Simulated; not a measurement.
# B2Ag4S8Cd2, a composed functional: a self-consistent calculation at fixed positions

Program: an electronic-structure code (development build), plane waves with its own PAW datasets. The cell is a known structure type with other elements put in, at an estimated volume. It was generated, and needn't be a real material.

## Input

Lengths are in Å, energies in eV and positions fractional. Keys for the starting density, mixing and convergence are left out.

```yaml
crystal:
  lattice:
    - [7.580816, 0.0, 0.0]
    - [0.0, 6.463643, 0.0]
    - [0.0, 0.0, 6.234224]
  atoms:
    - { symbol: B, position: [0.0, 0.6667, 0.375] }
    - { symbol: B, position: [0.5, 0.3333, 0.875] }
    - { symbol: Ag, position: [0.25, 0.1667, 0.375] }
    - { symbol: Ag, position: [0.25, 0.8333, 0.875] }
    - { symbol: Ag, position: [0.75, 0.1667, 0.375] }
    - { symbol: Ag, position: [0.75, 0.8333, 0.875] }
    - { symbol: S, position: [0.0, 0.6667, 0.0] }
    - { symbol: S, position: [0.5, 0.3333, 0.5] }
    - { symbol: S, position: [0.25, 0.1667, 0.0] }
    - { symbol: S, position: [0.25, 0.8333, 0.5] }
    - { symbol: S, position: [0.75, 0.1667, 0.0] }
    - { symbol: S, position: [0.75, 0.8333, 0.5] }
    - { symbol: S, position: [0.0, 0.3333, 0.5] }
    - { symbol: S, position: [0.5, 0.6667, 0.0] }
    - { symbol: Cd, position: [0.0, 0.3333, 0.875] }
    - { symbol: Cd, position: [0.5, 0.6667, 0.375] }
kpoints:
  mp_grid: { grid: [3, 3, 3], shift: [0.5, 0.5, 0.0] }
magnetization:
  spin_polarized: false
scf:
  occupations: { method: fermi_dirac, width: 0.0463 }
  lower_state_search: "off"
hamiltonian:
  pseudopotentials: { kind: paw }
  xc: { exchange: r2scan, correlation: pbe }
basis:
  ecutwfc: 500
```

## Result

- Free energy: -54506.8219 eV per cell, -3406.6764 eV per atom (its zero depends on the PAW datasets)
- Energy extrapolated to zero smearing: -54506.7988 eV per cell
- Valence electrons: 170
- k-points at the start of the run: 8
- Spin: not polarised

Electrons near each atom are the smooth valence density's integral over a sphere (radii in Å: B 1.15, Ag 1.40, S 1.32, Cd 1.40). The spheres may overlap, only waves up to 11 Å⁻¹ are summed, and the values aren't ionic charges.

| Atom | Electrons |
|---|---|
| B 1 | 2.11 |
| B 2 | 2.11 |
| Ag 3 | 18.49 |
| Ag 4 | 18.49 |
| Ag 5 | 18.49 |
| Ag 6 | 18.49 |
| S 7 | 5.58 |
| S 8 | 5.58 |
| S 9 | 5.57 |
| S 10 | 5.57 |
| S 11 | 5.57 |
| S 12 | 5.57 |
| S 13 | 5.56 |
| S 14 | 5.56 |
| Cd 15 | 19.22 |
| Cd 16 | 19.22 |

Long-wave Fourier components of the smooth valence density, as its integral over the cell times exp(-iG·r), in electrons:

| h k l | d, Å | Re | Im |
|---|---|---|---|
| 0 1 0 | 6.464 | 13.9 | 0.00 |
| 1 1 0 | 4.918 | 0.00 | -25.7 |
| 1 -1 0 | 4.918 | 0.00 | 25.7 |
| 1 0 1 | 4.815 | 20.9 | 20.8 |
| 1 0 -1 | 4.815 | 20.9 | -20.8 |
| 0 1 1 | 4.487 | -15.7 | 15.8 |
| 0 1 -1 | 4.487 | 15.7 | 15.8 |
| 1 1 1 | 3.861 | -9.79 | -9.74 |
| 1 1 -1 | 3.861 | -9.79 | 9.74 |
| 1 -1 1 | 3.861 | -9.79 | -9.74 |
| 1 -1 -1 | 3.861 | -9.79 | 9.74 |
| 2 0 0 | 3.790 | -24.4 | 0.00 |
| 2 1 0 | 3.270 | -54.2 | 0.00 |
| 2 -1 0 | 3.270 | -54.2 | 0.00 |

This state isn't known to be the ground state.
